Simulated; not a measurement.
# Cl8Li6Ni, a composed functional: a self-consistent calculation at fixed positions

Program: an electronic-structure code (development build), plane waves with its own PAW datasets. The cell is a crystal's, with a point defect. It was generated, and needn't be a real material.

## Input

Lengths are in Å, energies in eV and positions fractional. Keys for the starting density, mixing and convergence are left out.

```yaml
crystal:
  lattice:
    - [-0.032307, 5.08708, 5.264513]
    - [5.210548, -0.061999, 5.294205]
    - [5.194853, 5.101077, -0.046305]
  atoms:
    - { symbol: Cl, position: [0.732293, 0.244295, 0.247765] }
    - { symbol: Cl, position: [0.200377, 0.787725, 0.262754] }
    - { symbol: Cl, position: [0.22102, 0.767133, 0.764829] }
    - { symbol: Cl, position: [0.779377, 0.251043, 0.763479] }
    - { symbol: Cl, position: [0.263275, 0.261462, 0.726085] }
    - { symbol: Cl, position: [0.742894, 0.799338, 0.243956] }
    - { symbol: Cl, position: [0.245463, 0.246026, 0.268309] }
    - { symbol: Cl, position: [0.753262, 0.752842, 0.724511] }
    - { symbol: Li, position: [0.504151, 0.009911, 0.014819] }
    - { symbol: Li, position: [0.548532, 0.985059, 0.493072] }
    - { symbol: Li, position: [0.040912, 0.508054, 0.464095] }
    - { symbol: Li, position: [0.97906, 0.469915, 0.038846] }
    - { symbol: Li, position: [0.505812, 0.487373, 0.010519] }
    - { symbol: Li, position: [0.984385, 0.991667, 0.521495] }
    - { symbol: Ni, position: [0.990324, 0.991488, 0.00046] }
kpoints:
  mp_grid: { grid: [3, 3, 3], shift: [0.0, 0.0, 0.5] }
magnetization:
  spin_polarized: false
scf:
  occupations: { method: fermi_dirac }
  lower_state_search: "off"
hamiltonian:
  pseudopotentials: { kind: paw }
  xc: { exchange: r2scan, correlation: pbe }
total_charge: 2
basis:
  ecutwfc: 500
```

## Result

- Free energy: -15774.5228 eV per cell, -1051.6349 eV per atom (its zero depends on the PAW datasets)
- Energy extrapolated to zero smearing: -15774.4248 eV per cell
- Valence electrons: 90
- k-points at the start of the run: 14
- Spin: not polarised

Electrons near each atom are the smooth valence density's integral over a sphere (radii in Å: Cl 1.28, Li 1.40, Ni 1.38). The spheres may overlap, only waves up to 11 Å⁻¹ are summed, and the values aren't ionic charges.

| Atom | Electrons |
|---|---|
| Cl 1 | 6.16 |
| Cl 2 | 6.16 |
| Cl 3 | 6.11 |
| Cl 4 | 6.15 |
| Cl 5 | 6.07 |
| Cl 6 | 6.18 |
| Cl 7 | 6.22 |
| Cl 8 | 6.22 |
| Li 9 | 2.46 |
| Li 10 | 2.90 |
| Li 11 | 2.66 |
| Li 12 | 2.40 |
| Li 13 | 2.51 |
| Li 14 | 2.62 |
| Ni 15 | 17.04 |

Long-wave Fourier components of the smooth valence density, as its integral over the cell times exp(-iG·r), in electrons:

| h k l | d, Å | Re | Im |
|---|---|---|---|
| 0 1 0 | 6.062 | 20.3 | 0.03 |
| 0 0 1 | 6.037 | 14.7 | -1.45 |
| 1 0 0 | 6.016 | 19.2 | 2.04 |
| 1 1 1 | 5.966 | 21.3 | 1.03 |
| 1 1 0 | 5.302 | 11.3 | 5.89 |
| 0 1 1 | 5.219 | 10.6 | -1.96 |
| 1 0 1 | 5.125 | 11.3 | 2.66 |
| 1 0 -1 | 3.725 | 10.5 | 1.71 |
| 1 2 1 | 3.713 | 10.9 | 3.64 |
| 0 1 -1 | 3.712 | 11.1 | 1.41 |
| 1 -1 0 | 3.674 | 11.5 | -0.41 |
| 2 1 1 | 3.658 | 11.0 | 5.87 |
| 1 1 2 | 3.639 | 10.6 | 3.96 |
| 1 1 -1 | 3.196 | 14.3 | -1.15 |

This state isn't known to be the ground state.
